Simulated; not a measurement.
# Cm2As2, PBE: a self-consistent calculation at fixed positions

Program: an electronic-structure code (development build), plane waves with its own PAW datasets. The cell is strained, with displaced atoms. It was generated, and needn't be a real material.

## Input

Lengths are in Å, energies in eV and positions fractional. Keys for the starting density, mixing and convergence are left out.

```yaml
crystal:
  lattice:
    - [-2.946384, 0.004497, 2.969697]
    - [2.942782, 0.007594, 2.966095]
    - [0.003097, 5.917451, 0.012091]
  atoms:
    - { symbol: Cm, position: [0.980137, 0.125241, 0.49761] }
    - { symbol: Cm, position: [0.460669, 0.525131, 0.031324] }
    - { symbol: As, position: [0.991589, 0.110428, 0.034625] }
    - { symbol: As, position: [0.398618, 0.545169, 0.470172] }
kpoints:
  mp_grid: { grid: [4, 4, 3], shift: [0.5, 0.0, 0.5] }
magnetization:
  spin_polarized: false
scf:
  occupations: { method: fermi_dirac }
  lower_state_search: "off"
hamiltonian:
  pseudopotentials: { kind: paw }
  xc: pbe
basis:
  ecutwfc: 420
```

## Result

- Free energy: -42095.5656 eV per cell, -10523.8914 eV per atom (its zero depends on the PAW datasets)
- Energy extrapolated to zero smearing: -42094.9031 eV per cell
- Valence electrons: 66
- k-points at the start of the run: 24
- Spin: not polarised

Electrons near each atom are the smooth valence density's integral over a sphere (radii in Å: Cm 1.40, As 1.40). The spheres may overlap, only waves up to 11 Å⁻¹ are summed, and the values aren't ionic charges.

| Atom | Electrons |
|---|---|
| Cm 1 | 15.57 |
| Cm 2 | 15.56 |
| As 3 | 14.28 |
| As 4 | 14.38 |

Long-wave Fourier components of the smooth valence density, as its integral over the cell times exp(-iG·r), in electrons:

| h k l | d, Å | Re | Im |
|---|---|---|---|
| 0 0 1 | 5.917 | -0.36 | -8.61 |
| 1 0 0 | 4.183 | 2.66 | -8.15 |
| 0 1 0 | 4.178 | -5.91 | -11.4 |
| 1 0 1 | 3.419 | -3.35 | 4.23 |
| 0 1 1 | 3.419 | -0.34 | 1.65 |
| 1 0 -1 | 3.412 | -0.15 | 1.85 |
| 0 1 -1 | 3.407 | 1.16 | -2.65 |
| 1 1 0 | 2.968 | 34.3 | -7.47 |
| 0 0 2 | 2.959 | 36.5 | -3.87 |
| 1 -1 0 | 2.945 | 27.8 | 25.9 |
| 1 1 1 | 2.657 | -0.24 | -7.66 |
| 1 1 -1 | 2.649 | 0.84 | 2.30 |
| 1 -1 -1 | 2.637 | 0.00 | -0.36 |
| 1 -1 1 | 2.635 | 6.97 | -8.56 |

This state isn't known to be the ground state.
